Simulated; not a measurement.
# SmCl2, PBE +U with spin-orbit coupling: a self-consistent calculation at fixed positions

Program: an electronic-structure code (development build), plane waves with its own PAW datasets. The cell is a known structure type with other elements put in, at an estimated volume. It was generated, and needn't be a real material.

## Input

Lengths are in Å, energies in eV and positions fractional. Keys for the starting density, mixing and convergence are left out.

```yaml
crystal:
  lattice:
    - [0.0, 3.47878822, 3.47878822]
    - [3.47878822, 0.0, 3.47878822]
    - [3.47878822, 3.47878822, 0.0]
  atoms:
    - { symbol: Sm, position: [0.0, 0.0, 0.0] }
    - { symbol: Cl, position: [0.25, 0.25, 0.25] }
    - { symbol: Cl, position: [0.75, 0.75, 0.75] }
kpoints:
  mp_grid: { grid: [5, 5, 5], shift: [0.0, 0.0, 0.0] }
magnetization:
  noncollinear: true
  spin_orbit: true
scf:
  occupations: { method: fermi_dirac }
hamiltonian:
  pseudopotentials: { kind: paw_fr }
  xc: pbe
  hubbard:
    projectors: all-electron-ortho-atomic
    sites: [{ species: Sm, l: f, u: 3.72, j: 0.43 }]
basis:
  ecutwfc: 420
```

## Result

- Free energy: -10416.4830 eV per cell, -3472.1610 eV per atom (its zero depends on the PAW datasets)
- Energy extrapolated to zero smearing: -10416.4830 eV per cell
- Valence electrons: 30
- k-points at the start of the run: 10
- Spin: spinor wavefunctions, with every site's spin moment under 0.01 μB

Electrons near each atom are the smooth valence density's integral over a sphere (radii in Å: Sm 1.40, Cl 1.28). The spheres may overlap, only waves up to 11 Å⁻¹ are summed, and the values aren't ionic charges.

| Atom | Electrons |
|---|---|
| Sm 1 | 13.72 |
| Cl 2 | 6.26 |
| Cl 3 | 6.26 |

Eigenvalues of the Hubbard occupation matrices (spin and orbital together):

- Sm 1 4f: 0.00 0.00 0.00 0.00 0.00 0.00 0.01 0.01 1.00 1.00 1.00 1.00 1.00 1.00

Long-wave Fourier components of the smooth valence density, as the integral over the cell of the density times exp(-iG·r), in electrons:

| h k l | d, Å | Re | Im |
|---|---|---|---|
| 1 1 1 | 4.017 | 11.0 | 0.00 |
| 0 0 1 | 4.017 | 11.0 | 0.00 |
| 0 1 0 | 4.017 | 11.0 | 0.00 |
| 1 0 0 | 4.017 | 11.0 | 0.00 |
| 0 1 1 | 3.479 | 1.46 | 0.00 |
| 1 0 1 | 3.479 | 1.46 | 0.00 |
| 1 1 0 | 3.479 | 1.46 | 0.00 |
| 1 1 2 | 2.460 | 12.2 | 0.00 |
| 1 2 1 | 2.460 | 12.2 | 0.00 |
| 1 -1 0 | 2.460 | 12.2 | 0.00 |
| 2 1 1 | 2.460 | 12.2 | 0.00 |
| 0 1 -1 | 2.460 | 12.2 | 0.00 |
| 1 0 -1 | 2.460 | 12.2 | 0.00 |
| 0 1 2 | 2.098 | 5.74 | 0.00 |

A later search on this cell and these settings reached a state 841 meV per atom lower, so the state above isn't the ground state. An open f shell has many self-consistent states, and a run often ends in a higher one.
